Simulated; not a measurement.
# NbW, PBE: a self-consistent calculation at fixed positions

Program: an electronic-structure code (development build), plane waves with its own PAW datasets. The system is an isolated atom, molecule or cluster in a periodic box.

## Input

Lengths are in Å, energies in eV and positions fractional. Keys for the starting density, mixing and convergence are left out.

```yaml
crystal:
  lattice:
    - [9.077892, 0.0, 0.0]
    - [0.0, 13.956449, 0.0]
    - [0.0, 0.0, 11.565607]
  atoms:
    - { symbol: Nb, position: [0.4948615, 0.659081717, 0.397736095], spin: 5.0 }
    - { symbol: W, position: [0.5051385, 0.340918283, 0.602263905], spin: -4.0 }
kpoints:
  mp_grid: { grid: [1, 1, 1], shift: [0.0, 0.0, 0.0] }
magnetization:
  spin_polarized: true
scf:
  occupations: { method: gaussian, width: 0.0414 }
hamiltonian:
  pseudopotentials: { kind: paw }
  xc: pbe
basis:
  ecutwfc: 420
```

## Result

- Free energy: -14921.8375 eV per cell, -7460.9188 eV per atom (its zero depends on the PAW datasets)
- Energy extrapolated to zero smearing: -14921.8258 eV per cell
- Valence electrons: 27
- k-points at the start of the run: 1
- Spin: collinear
- Total spin moment of the cell: about -1.0 μB

Electrons near each atom are the smooth valence density's integral over a sphere (radii in Å: Nb 1.40, W 1.40). The spheres may overlap, only waves up to 11 Å⁻¹ are summed, and the values aren't ionic charges. The spin moments are the program's own, from other spheres that don't overlap.

| Atom | Electrons | Spin moment, μB |
|---|---|---|
| Nb 1 | 11.08 | 4.49 |
| W 2 | 12.04 | -5.57 |

Long-wave Fourier components of the smooth valence density, as its integral over the cell times exp(-iG·r), in electrons:

| h k l | d, Å | Re | Im |
|---|---|---|---|
| 0 1 0 | 13.956 | -14.1 | -0.87 |
| 0 0 1 | 11.566 | -20.5 | 0.62 |
| 1 0 0 | 9.078 | -24.8 | 0.03 |
| 0 1 1 | 8.905 | 23.2 | 0.35 |
| 0 1 -1 | 8.905 | -1.71 | 1.01 |
| 1 1 0 | 7.610 | 13.6 | 0.82 |
| 1 -1 0 | 7.610 | 12.3 | -0.85 |
| 1 0 1 | 7.141 | 18.4 | -0.62 |
| 1 0 -1 | 7.141 | 19.3 | 0.56 |
| 0 2 0 | 6.978 | -9.70 | 0.88 |
| 1 1 1 | 6.357 | -21.6 | -0.31 |
| 1 1 -1 | 6.357 | 0.85 | -0.96 |
| 1 -1 1 | 6.357 | 2.32 | 0.95 |
| 1 -1 -1 | 6.357 | -21.1 | 0.36 |

This state isn't known to be the ground state.
